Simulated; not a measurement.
# Na3Au3Sb2, a composed functional: a self-consistent calculation at fixed positions

Program: an electronic-structure code (development build), plane waves with its own PAW datasets. The cell is a known structure type with other elements put in, at an estimated volume. It was generated, and needn't be a real material.

## Input

Lengths are in Å, energies in eV and positions fractional. Keys for the starting density, mixing and convergence are left out.

```yaml
crystal:
  lattice:
    - [5.796269, 0.0, 0.0]
    - [-2.898135, 5.019721, 0.0]
    - [-2.898135, 1.67324, 6.708382]
  atoms:
    - { symbol: Na, position: [0.5, 0.5, 0.5] }
    - { symbol: Au, position: [0.5, 0.0, 0.0] }
    - { symbol: Au, position: [0.0, 0.5, 0.0] }
    - { symbol: Au, position: [0.5, 0.5, 0.0] }
    - { symbol: Sb, position: [0.2423, 0.7577, 0.7269] }
    - { symbol: Sb, position: [0.7577, 0.2423, 0.2731] }
    - { symbol: Na, position: [0.0807, 0.9193, 0.2421] }
    - { symbol: Na, position: [0.9193, 0.0807, 0.7579] }
kpoints:
  mp_grid: { grid: [2, 2, 2], shift: [0, 0, 0] }
magnetization:
  spin_polarized: false
scf:
  occupations: { method: fermi_dirac }
hamiltonian:
  pseudopotentials: { kind: paw }
  xc: { preset: r2scan0, exx: 0.086 }
basis:
  ecutwfc: 500
```

## Result

The hybrid ran on the mesh above. Its free energy and density were then corrected to a 4×4×3 mesh, by adding the change that an r2SCAN run showed between the two meshes.

- Free energy: -56953.4565 eV per cell, -7119.1821 eV per atom (its zero depends on the PAW datasets)
- Valence electrons: 114
- k-points at the start of the run: 4
- Spin: not polarised

Electrons near each atom are the smooth valence density's integral over a sphere (radii in Å: Na 1.40, Au 1.40, Sb 1.40). The spheres may overlap, only waves up to 11 Å⁻¹ are summed, and the values aren't ionic charges.

| Atom | Electrons |
|---|---|
| Na 1 | 8.12 |
| Au 2 | 18.13 |
| Au 3 | 18.13 |
| Au 4 | 18.13 |
| Sb 5 | 13.51 |
| Sb 6 | 13.51 |
| Na 7 | 8.22 |
| Na 8 | 8.22 |

Long-wave Fourier components of the smooth valence density, as its integral over the cell times exp(-iG·r), in electrons:

| h k l | d, Å | Re | Im |
|---|---|---|---|
| 0 0 1 | 6.708 | 40.2 | 0.00 |
| 0 1 0 | 4.870 | -8.68 | 0.00 |
| 1 0 0 | 4.870 | -8.68 | 0.00 |
| 1 -1 -1 | 4.870 | -8.68 | 0.00 |
| 1 0 -1 | 4.492 | -22.8 | 0.00 |
| 0 1 1 | 4.492 | -22.8 | 0.00 |
| 1 -1 0 | 4.492 | -22.8 | 0.00 |
| 1 0 1 | 3.554 | 7.27 | 0.00 |
| 0 1 -1 | 3.554 | 7.27 | 0.00 |
| 1 -1 -2 | 3.554 | 7.26 | 0.00 |
| 0 0 2 | 3.354 | 13.0 | 0.00 |
| 0 1 2 | 3.140 | -25.5 | 0.00 |
| 1 0 -2 | 3.140 | -25.5 | 0.00 |
| 1 -1 1 | 3.140 | -25.5 | 0.00 |

This state isn't known to be the ground state.
